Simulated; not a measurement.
# Mg2Si, a composed functional: a self-consistent calculation at fixed positions

Program: an electronic-structure code (development build), plane waves with its own PAW datasets. The cell matches entry 1010412 of the Crystallography Open Database, at 0.985 times its volume per atom.

## Input

Lengths are in Å, energies in eV and positions fractional. Keys for the starting density, mixing and convergence are left out.

```yaml
crystal:
  lattice:
    - [0.0, 3.17909541, 3.17909541]
    - [3.17909541, 0.0, 3.17909541]
    - [3.17909541, 3.17909541, 0.0]
  atoms:
    - { symbol: Mg, position: [0.25, 0.25, 0.25] }
    - { symbol: Mg, position: [0.75, 0.75, 0.75] }
    - { symbol: Si, position: [0.0, 0.0, 0.0] }
kpoints:
  mp_grid: { grid: [5, 5, 5], shift: [0.0, 0.0, 0.0] }
magnetization:
  spin_polarized: false
scf:
  occupations: { method: tetrahedron }
  lower_state_search: "off"
hamiltonian:
  pseudopotentials: { kind: paw }
  xc: { exchange: rpbe, correlation: lda }
basis:
  ecutwfc: 420
```

## Result

- Free energy: -4531.6519 eV per cell, -1510.5506 eV per atom (its zero depends on the PAW datasets)
- Valence electrons: 24
- k-points at the start of the run: 10
- Spin: not polarised

Electrons near each atom are the smooth valence density's integral over a sphere (radii in Å: Mg 1.40, Si 1.40). The spheres may overlap, only waves up to 11 Å⁻¹ are summed, and the values aren't ionic charges.

| Atom | Electrons |
|---|---|
| Mg 1 | 8.95 |
| Mg 2 | 8.95 |
| Si 3 | 3.44 |

Long-wave Fourier components of the smooth valence density, as its integral over the cell times exp(-iG·r), in electrons:

| h k l | d, Å | Re | Im |
|---|---|---|---|
| 0 0 1 | 3.671 | 1.92 | 0.00 |
| 0 1 0 | 3.671 | 1.92 | 0.00 |
| 1 0 0 | 3.671 | 1.92 | 0.00 |
| 1 1 1 | 3.671 | 1.92 | 0.00 |
| 0 1 1 | 3.179 | -13.2 | 0.00 |
| 1 0 1 | 3.179 | -13.2 | 0.00 |
| 1 1 0 | 3.179 | -13.2 | 0.00 |
| 0 1 -1 | 2.248 | 12.5 | 0.00 |
| 1 0 -1 | 2.248 | 12.5 | 0.00 |
| 1 1 2 | 2.248 | 12.5 | 0.00 |
| 1 2 1 | 2.248 | 12.5 | 0.00 |
| 1 -1 0 | 2.248 | 12.5 | 0.00 |
| 2 1 1 | 2.248 | 12.5 | 0.00 |
| 1 1 -1 | 1.917 | -0.16 | 0.00 |

This state isn't known to be the ground state.
